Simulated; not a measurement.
# Eu2Ag2, r2SCAN: a self-consistent calculation at fixed positions

Program: an electronic-structure code (development build), plane waves with its own PAW datasets. The cell is a known structure type with other elements put in, at an estimated volume. It was generated, and needn't be a real material.

## Input

Lengths are in Å, energies in eV and positions fractional. Keys for the starting density, mixing and convergence are left out.

```yaml
crystal:
  lattice:
    - [4.24970901, 0.0, 0.0]
    - [2.124855, -5.99912736, 0.0]
    - [0.0, 0.0, -4.87386594]
  atoms:
    - { symbol: Eu, position: [0.1424, 0.7152, 0.75] }
    - { symbol: Eu, position: [0.8576, 0.2848, 0.25] }
    - { symbol: Ag, position: [0.426, 0.148, 0.75] }
    - { symbol: Ag, position: [0.574, 0.852, 0.25] }
kpoints:
  mp_grid: { grid: [5, 3, 4], shift: [0.5, 0.5, 0.0] }
magnetization:
  spin_polarized: false
scf:
  occupations: { method: fermi_dirac }
  lower_state_search: standard
hamiltonian:
  pseudopotentials: { kind: paw }
  xc: r2scan
basis:
  ecutwfc: 500
```

## Result

- Free energy: -32754.1854 eV per cell, -8188.5464 eV per atom (its zero depends on the PAW datasets)
- Energy extrapolated to zero smearing: -32754.0243 eV per cell
- Valence electrons: 72
- k-points at the start of the run: 31 (the crystal's symmetry wasn't imposed)
- Spin: not polarised

Electrons near each atom are the smooth valence density's integral over a sphere (radii in Å: Eu 1.40, Ag 1.40). The spheres may overlap, only waves up to 11 Å⁻¹ are summed, and the values aren't ionic charges.

| Atom | Electrons |
|---|---|
| Eu 1 | 14.61 |
| Eu 2 | 14.61 |
| Ag 3 | 18.05 |
| Ag 4 | 18.05 |

Long-wave Fourier components of the smooth valence density, as the integral over the cell of the density times exp(-iG·r), in electrons:

| h k l | d, Å | Re | Im |
|---|---|---|---|
| 0 1 0 | 5.999 | 14.2 | 0.00 |
| 1 1 0 | 4.006 | -12.0 | 0.00 |
| 1 0 0 | 4.006 | -12.0 | 0.00 |
| 0 1 1 | 3.783 | 1.13 | 0.00 |
| 0 1 -1 | 3.783 | -1.13 | 0.00 |
| 1 1 1 | 3.095 | -27.0 | 0.00 |
| 1 1 -1 | 3.095 | 27.0 | 0.00 |
| 1 0 1 | 3.095 | 27.0 | 0.00 |
| 1 0 -1 | 3.095 | -27.0 | 0.00 |
| 0 2 0 | 3.000 | -24.8 | 0.00 |
| 1 2 0 | 2.913 | -21.1 | 0.00 |
| 1 -1 0 | 2.913 | -21.1 | 0.00 |
| 0 2 1 | 2.554 | 28.0 | 0.00 |
| 0 2 -1 | 2.554 | -28.0 | 0.00 |

This state isn't known to be the ground state. Spin polarisation was switched off, and a magnetic state may lie much lower.
